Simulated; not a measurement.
# PdHgCl5Cs2, r2SCAN: a self-consistent calculation at fixed positions

Program: an electronic-structure code (development build), plane waves with its own PAW datasets. The cell is a crystal's, with a point defect. It was generated, and needn't be a real material.

## Input

Lengths are in Å, energies in eV and positions fractional. Keys for the starting density, mixing and convergence are left out.

```yaml
crystal:
  lattice:
    - [0.01152, 7.556778, 0.040433]
    - [7.37791, 0.01152, 0.123437]
    - [3.604413, 3.75457, -5.309354]
  atoms:
    - { symbol: Pd, position: [0.995907, 0.000157, 0.995354] }
    - { symbol: Hg, position: [0.498943, 0.49605, 0.007537] }
    - { symbol: Cl, position: [0.283322, 0.287391, 0.423335] }
    - { symbol: Cl, position: [0.707411, 0.71479, 0.579103] }
    - { symbol: Cs, position: [0.747759, 0.239326, 0.507405] }
    - { symbol: Cs, position: [0.247502, 0.754367, 0.497133] }
    - { symbol: Cl, position: [0.208406, 0.216438, 0.011585] }
    - { symbol: Cl, position: [0.215435, 0.776801, 0.002072] }
    - { symbol: Cl, position: [0.784339, 0.790769, 0.996435] }
kpoints:
  mp_grid: { grid: [3, 3, 4], shift: [0.5, 0.5, 0.0] }
magnetization:
  spin_polarized: false
scf:
  occupations: { method: fermi_dirac }
  lower_state_search: "off"
hamiltonian:
  pseudopotentials: { kind: paw }
  xc: r2scan
basis:
  ecutwfc: 500
```

## Result

- Free energy: -37614.3220 eV per cell, -4179.3691 eV per atom (its zero depends on the PAW datasets)
- Energy extrapolated to zero smearing: -37614.2609 eV per cell
- Valence electrons: 91
- k-points at the start of the run: 19
- Spin: not polarised

Electrons near each atom are the smooth valence density's integral over a sphere (radii in Å: Pd 1.40, Hg 1.40, Cl 1.28, Cs 1.40). The spheres may overlap, only waves up to 11 Å⁻¹ are summed, and the values aren't ionic charges.

| Atom | Electrons |
|---|---|
| Pd 1 | 17.35 |
| Hg 2 | 18.67 |
| Cl 3 | 6.29 |
| Cl 4 | 6.25 |
| Cs 5 | 6.67 |
| Cs 6 | 6.67 |
| Cl 7 | 6.25 |
| Cl 8 | 6.26 |
| Cl 9 | 6.32 |

Long-wave Fourier components of the smooth valence density, as its integral over the cell times exp(-iG·r), in electrons:

| h k l | d, Å | Re | Im |
|---|---|---|---|
| 1 0 0 | 6.219 | -0.13 | -5.75 |
| 0 1 0 | 6.183 | 0.26 | 5.59 |
| 1 0 1 | 6.156 | -1.37 | -4.52 |
| 0 1 1 | 5.994 | -1.43 | 6.74 |
| 0 0 1 | 5.389 | 27.4 | -0.46 |
| 1 1 1 | 5.285 | 26.7 | 0.95 |
| 1 -1 0 | 5.270 | 37.7 | -1.04 |
| 1 1 0 | 3.834 | 25.1 | 1.15 |
| 1 -1 1 | 3.799 | 33.5 | -2.05 |
| 2 0 1 | 3.778 | 33.2 | -0.91 |
| 1 -1 -1 | 3.737 | 33.3 | -0.96 |
| 1 1 2 | 3.715 | 24.5 | 0.73 |
| 0 2 1 | 3.687 | 32.5 | 2.58 |
| 0 1 -1 | 3.273 | 6.54 | 2.49 |

This state isn't known to be the ground state.
